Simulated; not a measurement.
# Fe2As2, PBE +U: a self-consistent calculation at fixed positions

Program: an electronic-structure code (development build), plane waves with its own PAW datasets. The cell is a known structure type with other elements put in, at an estimated volume. It was generated, and needn't be a real material.

## Input

Lengths are in Å, energies in eV and positions fractional. Keys for the starting density, mixing and convergence are left out.

```yaml
crystal:
  lattice:
    - [5.11562805, 2.55781403, 2.55781403]
    - [2.55781403, 5.11562805, 2.55781403]
    - [2.55781403, 2.55781403, 5.11562805]
  symmetry: { detect: false, time_reversal: true }
  atoms:
    - { symbol: Fe, position: [0.0, 0.0, 0.0], spin: 5.0 }
    - { symbol: Fe, position: [0.5, 0.5, 0.5], spin: 5.0 }
    - { symbol: As, position: [0.25, 0.25, 0.25] }
    - { symbol: As, position: [0.75, 0.75, 0.75] }
kpoints:
  mp_grid: { grid: [6, 6, 6], shift: [0.5, 0.5, 0.5] }
magnetization:
  spin_polarized: true
scf:
  occupations: { method: fermi_dirac, width: 0.0658 }
hamiltonian:
  pseudopotentials: { kind: paw }
  xc: pbe
  hubbard:
    projectors: all-electron-ortho-atomic
    sites: [{ species: Fe, l: d, u_eff: 4.03 }]
basis:
  ecutwfc: 420
```

## Result

- Free energy: -18668.4261 eV per cell, -4667.1065 eV per atom (its zero depends on the PAW datasets)
- Energy extrapolated to zero smearing: -18668.4167 eV per cell
- Valence electrons: 62
- k-points at the start of the run: 108
- Spin: collinear
- Total spin moment of the cell: about 6.2 μB

Electrons near each atom are the smooth valence density's integral over a sphere (radii in Å: Fe 1.40, As 1.40). The spheres may overlap, only waves up to 11 Å⁻¹ are summed, and the values aren't ionic charges. The spin moments are the program's own, from other spheres that don't overlap.

| Atom | Electrons | Spin moment, μB |
|---|---|---|
| Fe 1 | 15.42 | 3.16 |
| Fe 2 | 15.42 | 3.16 |
| As 3 | 14.23 | -0.15 |
| As 4 | 14.23 | -0.15 |

Long-wave Fourier components of the smooth valence density, as its integral over the cell times exp(-iG·r), in electrons:

| h k l | d, Å | Re | Im |
|---|---|---|---|
| 1 0 0 | 3.085 | -0.06 | 0.00 |
| 0 1 0 | 3.085 | 0.06 | 0.00 |
| 2 2 2 | 2.954 | 2.59 | 0.00 |
| 0 1 1 | 2.954 | 2.60 | 0.00 |
| 1 0 1 | 2.954 | 2.60 | 0.00 |
| 1 1 0 | 2.954 | 2.59 | 0.00 |
| 2 1 1 | 2.558 | 38.4 | 0.00 |
| 1 2 1 | 2.558 | 38.4 | 0.00 |
| 1 1 2 | 2.558 | 38.3 | 0.00 |
| 3 2 2 | 1.969 | -0.18 | 0.00 |
| 2 3 2 | 1.969 | 0.18 | 0.00 |
| 3 2 3 | 1.809 | 28.0 | 0.00 |
| 3 3 2 | 1.809 | 28.0 | 0.00 |
| 2 3 3 | 1.809 | 28.0 | 0.00 |

A later search on this cell and these settings reached a state 1.1 meV per atom lower, so the state above isn't the ground state.
